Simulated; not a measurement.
# FeF6Rb2Na, PBE: a self-consistent calculation at fixed positions

Program: an electronic-structure code (development build), plane waves with its own PAW datasets. The cell is strained, with displaced atoms. It was generated, and needn't be a real material.

## Input

Lengths are in Å, energies in eV and positions fractional. Keys for the starting density, mixing and convergence are left out.

```yaml
crystal:
  lattice:
    - [0.004976, 4.116238, 4.126875]
    - [4.207208, 0.005914, 4.125937]
    - [4.250339, 4.158431, -0.037217]
  atoms:
    - { symbol: Fe, position: [0.007496, 0.964586, 0.014968] }
    - { symbol: F, position: [0.800012, 0.21528, 0.212749] }
    - { symbol: F, position: [0.238349, 0.729777, 0.250762] }
    - { symbol: F, position: [0.214725, 0.794399, 0.775509] }
    - { symbol: F, position: [0.792506, 0.226449, 0.800987] }
    - { symbol: F, position: [0.20427, 0.270844, 0.775892] }
    - { symbol: F, position: [0.747874, 0.789229, 0.228015] }
    - { symbol: Rb, position: [0.274055, 0.256754, 0.177551] }
    - { symbol: Rb, position: [0.750491, 0.741753, 0.743909] }
    - { symbol: Na, position: [0.509289, 0.562157, 0.444128] }
kpoints:
  mp_grid: { grid: [4, 4, 4], shift: [0.5, 0.0, 0.0] }
magnetization:
  spin_polarized: false
scf:
  occupations: { method: fermi_dirac }
  lower_state_search: "off"
hamiltonian:
  pseudopotentials: { kind: paw }
  xc: pbe
basis:
  ecutwfc: 420
```

## Result

- Free energy: -17358.6205 eV per cell, -1735.8621 eV per atom (its zero depends on the PAW datasets)
- Energy extrapolated to zero smearing: -17358.4883 eV per cell
- Valence electrons: 85
- k-points at the start of the run: 32
- Spin: not polarised

Electrons near each atom are the smooth valence density's integral over a sphere (radii in Å: Fe 1.40, F 0.96, Rb 1.40, Na 1.40). The spheres may overlap, only waves up to 11 Å⁻¹ are summed, and the values aren't ionic charges.

| Atom | Electrons |
|---|---|
| Fe 1 | 17.19 |
| F 2 | 6.71 |
| F 3 | 6.73 |
| F 4 | 6.77 |
| F 5 | 6.74 |
| F 6 | 6.68 |
| F 7 | 6.77 |
| Rb 8 | 7.51 |
| Rb 9 | 7.49 |
| Na 10 | 8.76 |

Long-wave Fourier components of the smooth valence density, as its integral over the cell times exp(-iG·r), in electrons:

| h k l | d, Å | Re | Im |
|---|---|---|---|
| 0 0 1 | 4.860 | 15.3 | -3.55 |
| 1 1 1 | 4.802 | 11.6 | 0.92 |
| 1 0 0 | 4.795 | 12.2 | -0.28 |
| 0 1 0 | 4.794 | 9.52 | 5.58 |
| 0 1 1 | 4.226 | 22.5 | -4.38 |
| 1 1 0 | 4.145 | 20.4 | -0.09 |
| 1 0 1 | 4.134 | 22.0 | 3.05 |
| 1 0 -1 | 2.973 | 15.6 | -4.81 |
| 1 1 2 | 2.972 | 16.1 | 6.85 |
| 1 2 1 | 2.946 | 14.4 | 5.13 |
| 0 1 -1 | 2.940 | 13.1 | -4.92 |
| 1 -1 0 | 2.938 | 15.4 | 4.82 |
| 2 1 1 | 2.914 | 16.3 | 0.24 |
| 0 1 2 | 2.555 | 1.51 | -4.03 |

This state isn't known to be the ground state.
